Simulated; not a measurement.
# Tl2S4Cr2GaBaGeH, PBE: a self-consistent calculation at fixed positions

Program: an electronic-structure code (development build), plane waves with its own PAW datasets. The cell is a stack of two films. It was generated, and needn't be a real material.

## Input

Lengths are in Å, energies in eV and positions fractional. Keys for the starting density, mixing and convergence are left out.

```yaml
crystal:
  lattice:
    - [7.418523, -0.010949, 0.010456]
    - [-0.395342, -5.556032, -0.009296]
    - [0.008868, 0.009899, 6.313797]
  atoms:
    - { symbol: Tl, position: [0.943124, 0.537088, 0.252932] }
    - { symbol: Tl, position: [0.99606, 0.052921, 0.517811] }
    - { symbol: S, position: [0.590093, 0.634365, 0.032185] }
    - { symbol: S, position: [0.645185, 0.152434, 0.338691] }
    - { symbol: Cr, position: [0.410048, 0.954704, 0.106464] }
    - { symbol: Cr, position: [0.484176, 0.45336, 0.374517] }
    - { symbol: S, position: [0.256525, 0.239806, 0.113952] }
    - { symbol: S, position: [0.321032, 0.743947, 0.438926] }
    - { symbol: Ga, position: [0.617109, 0.262658, 0.790459] }
    - { symbol: Ba, position: [0.93295, 0.729021, 0.78967] }
    - { symbol: Ge, position: [0.262834, 0.183966, 0.776019] }
    - { symbol: H, position: [0.61412, 0.603521, 0.781396] }
kpoints:
  mp_grid: { grid: [3, 3, 3], shift: [0.5, 0.5, 0.5] }
magnetization:
  spin_polarized: false
scf:
  occupations: { method: fermi_dirac }
  lower_state_search: "off"
hamiltonian:
  pseudopotentials: { kind: paw }
  xc: pbe
basis:
  ecutwfc: 420
```

## Result

- Free energy: -47291.6290 eV per cell, -3940.9691 eV per atom (its zero depends on the PAW datasets)
- Energy extrapolated to zero smearing: -47291.4281 eV per cell
- Valence electrons: 116
- k-points at the start of the run: 14
- Spin: not polarised

Electrons near each atom are the smooth valence density's integral over a sphere (radii in Å: Tl 1.40, S 1.32, Cr 1.40, Ga 1.40, Ba 1.40, Ge 1.40, H 0.66). The spheres may overlap, only waves up to 11 Å⁻¹ are summed, and the values aren't ionic charges.

| Atom | Electrons |
|---|---|
| Tl 1 | 11.27 |
| Tl 2 | 11.52 |
| S 3 | 5.48 |
| S 4 | 5.39 |
| Cr 5 | 13.67 |
| Cr 6 | 13.59 |
| S 7 | 5.68 |
| S 8 | 5.39 |
| Ga 9 | 11.89 |
| Ba 10 | 7.56 |
| Ge 11 | 13.11 |
| H 12 | 0.65 |

Long-wave Fourier components of the smooth valence density, as its integral over the cell times exp(-iG·r), in electrons:

| h k l | d, Å | Re | Im |
|---|---|---|---|
| 1 0 0 | 7.401 | -15.0 | -7.83 |
| 0 0 1 | 6.314 | -1.81 | -4.91 |
| 0 1 0 | 5.557 | 1.95 | -16.6 |
| 1 0 1 | 4.809 | -11.7 | 3.26 |
| 1 0 -1 | 4.797 | -10.3 | -8.97 |
| 1 -1 0 | 4.600 | 7.62 | -24.9 |
| 1 1 0 | 4.302 | -1.65 | -2.42 |
| 0 1 -1 | 4.178 | -9.23 | -9.02 |
| 0 1 1 | 4.165 | 17.9 | 14.3 |
| 1 -1 1 | 3.725 | -2.50 | 5.01 |
| 1 -1 -1 | 3.710 | -21.2 | -21.9 |
| 2 0 0 | 3.700 | 17.9 | 8.58 |
| 1 1 -1 | 3.557 | -18.2 | -9.84 |
| 1 1 1 | 3.554 | -32.7 | -6.81 |

This state isn't known to be the ground state.
